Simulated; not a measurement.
# S8Zr4, r2SCAN: a self-consistent calculation at fixed positions

Program: an electronic-structure code (development build), plane waves with its own PAW datasets. The cell is a known structure type with other elements put in, at an estimated volume. It was generated, and needn't be a real material.

## Input

Lengths are in Å, energies in eV and positions fractional. Keys for the starting density, mixing and convergence are left out.

```yaml
crystal:
  lattice:
    - [5.664229, 0.0, 0.0]
    - [0.0, 3.106565, 0.0]
    - [-1.223327, 0.0, 12.343369]
  atoms:
    - { symbol: S, position: [0.0545, 0.25, 0.8901] }
    - { symbol: S, position: [0.9455, 0.75, 0.1099] }
    - { symbol: S, position: [0.4498, 0.25, 0.1473] }
    - { symbol: S, position: [0.5502, 0.75, 0.8527] }
    - { symbol: Zr, position: [0.688, 0.25, 0.9969] }
    - { symbol: Zr, position: [0.312, 0.75, 0.0031] }
    - { symbol: Zr, position: [0.1892, 0.25, 0.5036] }
    - { symbol: Zr, position: [0.8108, 0.75, 0.4964] }
    - { symbol: S, position: [0.6031, 0.25, 0.6095] }
    - { symbol: S, position: [0.3969, 0.75, 0.3905] }
    - { symbol: S, position: [0.8881, 0.25, 0.3528] }
    - { symbol: S, position: [0.1119, 0.75, 0.6472] }
kpoints:
  mp_grid: { grid: [3, 6, 2], shift: [0.0, 0.0, 0.5] }
magnetization:
  spin_polarized: false
scf:
  occupations: { method: fermi_dirac }
  lower_state_search: "off"
hamiltonian:
  pseudopotentials: { kind: paw }
  xc: r2scan
basis:
  ecutwfc: 500
```

## Result

- Free energy: -24034.7699 eV per cell, -2002.8975 eV per atom (its zero depends on the PAW datasets)
- Energy extrapolated to zero smearing: -24034.6858 eV per cell
- Valence electrons: 96
- k-points at the start of the run: 12
- Spin: not polarised

Electrons near each atom are the smooth valence density's integral over a sphere (radii in Å: S 1.32, Zr 1.40). The spheres may overlap, only waves up to 11 Å⁻¹ are summed, and the values aren't ionic charges.

| Atom | Electrons |
|---|---|
| S 1 | 5.45 |
| S 2 | 5.45 |
| S 3 | 5.56 |
| S 4 | 5.56 |
| Zr 5 | 10.69 |
| Zr 6 | 10.69 |
| Zr 7 | 10.70 |
| Zr 8 | 10.70 |
| S 9 | 5.46 |
| S 10 | 5.46 |
| S 11 | 5.57 |
| S 12 | 5.57 |

Long-wave Fourier components of the smooth valence density, as its integral over the cell times exp(-iG·r), in electrons:

| h k l | d, Å | Re | Im |
|---|---|---|---|
| 0 0 1 | 12.343 | -0.02 | 0.00 |
| 0 0 2 | 6.172 | 37.6 | 0.00 |
| 1 0 0 | 5.637 | -0.53 | 0.00 |
| 1 0 -1 | 5.330 | -12.0 | 0.00 |
| 1 0 1 | 4.946 | -9.75 | 0.00 |
| 1 0 -2 | 4.383 | 1.74 | 0.00 |
| 0 0 3 | 4.114 | -0.05 | 0.00 |
| 1 0 2 | 3.971 | -0.71 | 0.00 |
| 1 0 -3 | 3.491 | -4.73 | 0.00 |
| 1 0 3 | 3.177 | -5.46 | 0.00 |
| 0 0 4 | 3.086 | 4.72 | 0.00 |
| 0 1 1 | 3.013 | -1.29 | 0.00 |
| 0 1 -1 | 3.013 | 1.29 | 0.00 |
| 1 0 -4 | 2.827 | -2.30 | 0.00 |

This state isn't known to be the ground state.
